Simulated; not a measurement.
# LuSb, r2SCAN with spin-orbit coupling: a self-consistent calculation at fixed positions

Program: an electronic-structure code (development build), plane waves with its own PAW datasets. The cell is a known structure type with other elements put in, at an estimated volume. It was generated, and needn't be a real material.

## Input

Lengths are in Å, energies in eV and positions fractional. Keys for the starting density, mixing and convergence are left out.

```yaml
crystal:
  lattice:
    - [0.0, 3.185671, 3.185671]
    - [3.185671, 0.0, 3.185671]
    - [3.185671, 3.185671, 0.0]
  atoms:
    - { symbol: Lu, position: [0.0, 0.0, 0.0] }
    - { symbol: Sb, position: [0.5, 0.5, 0.5] }
kpoints:
  mp_grid: { grid: [5, 5, 5], shift: [0.0, 0.0, 0.0] }
magnetization:
  noncollinear: true
  spin_orbit: true
scf:
  occupations: { method: cold, width: 0.044 }
hamiltonian:
  pseudopotentials: { kind: paw_fr }
  xc: r2scan
basis:
  ecutwfc: 500
```

## Result

- Free energy: -21209.4076 eV per cell, -10604.7038 eV per atom (its zero depends on the PAW datasets)
- Energy extrapolated to zero smearing: -21209.4073 eV per cell
- Valence electrons: 40
- k-points at the start of the run: 10
- Spin: spinor wavefunctions, with every site's spin moment under 0.01 μB

Electrons near each atom are the smooth valence density's integral over a sphere (radii in Å: Lu 1.40, Sb 1.40). The spheres may overlap, only waves up to 11 Å⁻¹ are summed, and the values aren't ionic charges.

| Atom | Electrons |
|---|---|
| Lu 1 | 22.63 |
| Sb 2 | 13.26 |

Long-wave Fourier components of the smooth valence density, as its integral over the cell times exp(-iG·r), in electrons:

| h k l | d, Å | Re | Im |
|---|---|---|---|
| 0 1 0 | 3.679 | 8.51 | 0.00 |
| 1 0 0 | 3.679 | 8.51 | 0.00 |
| 0 0 1 | 3.679 | 8.51 | 0.00 |
| 1 1 1 | 3.679 | 8.51 | 0.00 |
| 0 1 1 | 3.186 | 27.0 | 0.00 |
| 1 0 1 | 3.186 | 27.0 | 0.00 |
| 1 1 0 | 3.186 | 27.0 | 0.00 |
| 0 1 -1 | 2.253 | 20.7 | 0.00 |
| 1 0 -1 | 2.253 | 20.7 | 0.00 |
| 1 -1 0 | 2.253 | 20.7 | 0.00 |
| 1 1 2 | 2.253 | 20.7 | 0.00 |
| 1 2 1 | 2.253 | 20.7 | 0.00 |
| 2 1 1 | 2.253 | 20.7 | 0.00 |
| 1 -1 1 | 1.921 | 6.63 | 0.00 |

This state isn't known to be the ground state.
